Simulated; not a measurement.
# P2Pu2, PBE: a self-consistent calculation at fixed positions

Program: an electronic-structure code (development build), plane waves with its own PAW datasets. The cell matches entry 1537739 of the Crystallography Open Database, at 1.044 times its volume per atom.

## Input

Lengths are in Å, energies in eV and positions fractional. Keys for the starting density, mixing and convergence are left out.

```yaml
crystal:
  lattice:
    - [0.0, 2.87297985, 2.87297985]
    - [5.7459597, 0.0, 5.7459597]
    - [2.87297985, 2.87297985, 0.0]
  atoms:
    - { symbol: P, position: [0.5, 0.25, 0.5] }
    - { symbol: P, position: [0.5, 0.75, 0.5] }
    - { symbol: Pu, position: [0.0, 0.0, 0.0] }
    - { symbol: Pu, position: [0.0, 0.5, 0.0] }
kpoints:
  mp_grid: { grid: [5, 3, 5], shift: [0.5, 0.5, 0.5] }
magnetization:
  spin_polarized: true
scf:
  occupations: { method: fermi_dirac, width: 0.0287 }
hamiltonian:
  pseudopotentials: { kind: paw }
  xc: pbe
basis:
  ecutwfc: 420
```

## Result

- Free energy: -31659.7771 eV per cell, -7914.9443 eV per atom (its zero depends on the PAW datasets)
- Energy extrapolated to zero smearing: -31659.7661 eV per cell
- Valence electrons: 42
- k-points at the start of the run: 24
- Spin: collinear
- Total spin moment of the cell: about 10.0 μB

Electrons near each atom are the smooth valence density's integral over a sphere (radii in Å: P 1.39, Pu 1.40). The spheres may overlap, only waves up to 11 Å⁻¹ are summed, and the values aren't ionic charges. The spin moments are the program's own, from other spheres that don't overlap.

| Atom | Electrons | Spin moment, μB |
|---|---|---|
| P 1 | 4.65 | -0.18 |
| P 2 | 4.65 | -0.18 |
| Pu 3 | 13.22 | 4.67 |
| Pu 4 | 13.22 | 4.67 |

Long-wave Fourier components of the smooth valence density, as the integral over the cell of the density times exp(-iG·r), in electrons:

| h k l | d, Å | Re | Im |
|---|---|---|---|
| 0 0 1 | 3.317 | 12.3 | 0.00 |
| 0 2 0 | 3.317 | 12.3 | 0.00 |
| 1 0 0 | 3.317 | 12.3 | 0.00 |
| 1 2 1 | 3.317 | 12.3 | 0.00 |
| 0 2 1 | 2.873 | 17.3 | 0.00 |
| 1 0 1 | 2.873 | 17.3 | 0.00 |
| 1 2 0 | 2.873 | 17.3 | 0.00 |
| 1 4 1 | 2.031 | 7.98 | 0.00 |
| 2 2 1 | 2.031 | 7.98 | 0.00 |
| 0 2 -1 | 2.031 | 7.98 | 0.00 |
| 1 0 -1 | 2.031 | 7.98 | 0.00 |
| 1 2 2 | 2.031 | 7.98 | 0.00 |
| 1 -2 0 | 2.031 | 7.98 | 0.00 |
| 0 2 2 | 1.732 | 4.67 | 0.00 |

This state isn't known to be the ground state. An open f shell has many self-consistent states, and a run often ends in a higher one.
